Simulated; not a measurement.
# Au4Pb2P4, PBE: a self-consistent calculation at fixed positions

Program: an electronic-structure code (development build), plane waves with its own PAW datasets. The cell is strained, with displaced atoms. It was generated, and needn't be a real material.

## Input

Lengths are in Å, energies in eV and positions fractional. Keys for the starting density, mixing and convergence are left out.

```yaml
crystal:
  lattice:
    - [3.275283, -0.022691, -0.000326]
    - [1.677505, -5.702788, 0.02147]
    - [0.001131, 0.042684, -11.284468]
  atoms:
    - { symbol: Au, position: [0.234359, 0.556263, 0.745951] }
    - { symbol: Au, position: [0.798271, 0.445898, 0.265443] }
    - { symbol: Au, position: [0.952121, 0.041949, 0.010929] }
    - { symbol: Au, position: [0.947574, 0.010941, 0.508577] }
    - { symbol: Pb, position: [0.419565, 0.055033, 0.762057] }
    - { symbol: Pb, position: [0.456991, 0.983238, 0.233934] }
    - { symbol: P, position: [0.281379, 0.582188, 0.982918] }
    - { symbol: P, position: [0.788956, 0.378557, 0.474704] }
    - { symbol: P, position: [0.774207, 0.422148, 0.025546] }
    - { symbol: P, position: [0.230657, 0.616362, 0.540954] }
kpoints:
  mp_grid: { grid: [6, 3, 2], shift: [0.5, 0.0, 0.5] }
magnetization:
  spin_polarized: false
scf:
  occupations: { method: fermi_dirac }
  lower_state_search: "off"
hamiltonian:
  pseudopotentials: { kind: paw }
  xc: pbe
basis:
  ecutwfc: 420
```

## Result

- Free energy: -79429.3482 eV per cell, -7942.9348 eV per atom (its zero depends on the PAW datasets)
- Energy extrapolated to zero smearing: -79429.2689 eV per cell
- Valence electrons: 124
- k-points at the start of the run: 18
- Spin: not polarised

Electrons near each atom are the smooth valence density's integral over a sphere (radii in Å: Au 1.40, Pb 1.40, P 1.39). The spheres may overlap, only waves up to 11 Å⁻¹ are summed, and the values aren't ionic charges.

| Atom | Electrons |
|---|---|
| Au 1 | 17.87 |
| Au 2 | 17.83 |
| Au 3 | 18.00 |
| Au 4 | 18.13 |
| Pb 5 | 11.94 |
| Pb 6 | 11.96 |
| P 7 | 5.45 |
| P 8 | 5.25 |
| P 9 | 5.84 |
| P 10 | 5.03 |

Long-wave Fourier components of the smooth valence density, as its integral over the cell times exp(-iG·r), in electrons:

| h k l | d, Å | Re | Im |
|---|---|---|---|
| 0 0 1 | 11.284 | 0.22 | 0.04 |
| 0 1 0 | 5.691 | 11.3 | -7.87 |
| 0 0 2 | 5.642 | -8.48 | -3.27 |
| 0 1 -1 | 5.097 | 9.65 | -1.76 |
| 0 1 1 | 5.066 | -5.47 | -3.44 |
| 0 1 -2 | 4.022 | 26.0 | 2.38 |
| 0 1 2 | 3.992 | 30.0 | -8.08 |
| 0 0 3 | 3.761 | 0.88 | -1.11 |
| 1 1 0 | 3.159 | 16.6 | -1.41 |
| 0 1 -3 | 3.149 | -11.7 | -2.52 |
| 1 0 0 | 3.136 | 14.1 | 1.16 |
| 0 1 3 | 3.127 | -7.48 | -2.31 |
| 1 1 -1 | 3.043 | 25.0 | -4.42 |
| 1 1 1 | 3.041 | -26.9 | -0.28 |

This state isn't known to be the ground state.
